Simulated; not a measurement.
# SmS2K, PBE: a self-consistent calculation at fixed positions

Program: an electronic-structure code (development build), plane waves with its own PAW datasets. The cell is a known structure type with other elements put in, then strained and with its atoms displaced. It was generated, and needn't be a real material.

## Input

Lengths are in Å, energies in eV and positions fractional. Keys for the starting density, mixing and convergence are left out.

```yaml
crystal:
  lattice:
    - [2.033537, 3.534401, 0.00139]
    - [-2.04712, 3.542243, 0.00642]
    - [-0.004732, -2.350582, 7.526095]
  atoms:
    - { symbol: Sm, position: [0.496839, 0.443937, 0.466707] }
    - { symbol: S, position: [0.228997, 0.286254, 0.698154] }
    - { symbol: S, position: [0.753165, 0.792638, 0.306918] }
    - { symbol: K, position: [0.011079, 1.5e-05, 0.008451] }
kpoints:
  mp_grid: { grid: [5, 5, 3], shift: [0.5, 0.0, 0.0] }
magnetization:
  spin_polarized: false
scf:
  occupations: { method: fermi_dirac }
  lower_state_search: "off"
hamiltonian:
  pseudopotentials: { kind: paw }
  xc: pbe
basis:
  ecutwfc: 420
```

## Result

- Free energy: -11588.5382 eV per cell, -2897.1346 eV per atom (its zero depends on the PAW datasets)
- Energy extrapolated to zero smearing: -11588.1485 eV per cell
- Valence electrons: 37
- k-points at the start of the run: 38
- Spin: not polarised

Electrons near each atom are the smooth valence density's integral over a sphere (radii in Å: Sm 1.40, S 1.32, K 1.40). The spheres may overlap, only waves up to 11 Å⁻¹ are summed, and the values aren't ionic charges.

| Atom | Electrons |
|---|---|
| Sm 1 | 13.78 |
| S 2 | 5.28 |
| S 3 | 5.50 |
| K 4 | 7.84 |

Long-wave Fourier components of the smooth valence density, as its integral over the cell times exp(-iG·r), in electrons:

| h k l | d, Å | Re | Im |
|---|---|---|---|
| 0 0 1 | 7.529 | -9.55 | -3.21 |
| 0 0 2 | 3.764 | 9.71 | 3.81 |
| 0 1 0 | 3.500 | -3.36 | -3.44 |
| 1 1 -1 | 3.494 | -2.36 | -2.03 |
| 1 0 0 | 3.486 | -3.63 | -0.54 |
| 1 1 0 | 3.379 | 8.19 | 4.37 |
| 0 1 -1 | 3.376 | 9.12 | 3.12 |
| 1 0 -1 | 3.369 | 8.78 | -2.35 |
| 0 1 1 | 3.004 | 17.2 | 3.00 |
| 1 1 -2 | 2.995 | 18.1 | -0.93 |
| 1 0 1 | 2.991 | 18.3 | 1.54 |
| 1 1 1 | 2.788 | -0.09 | -5.44 |
| 1 0 -2 | 2.782 | -0.04 | 3.52 |
| 0 1 -2 | 2.782 | -0.58 | 0.37 |

This state isn't known to be the ground state.
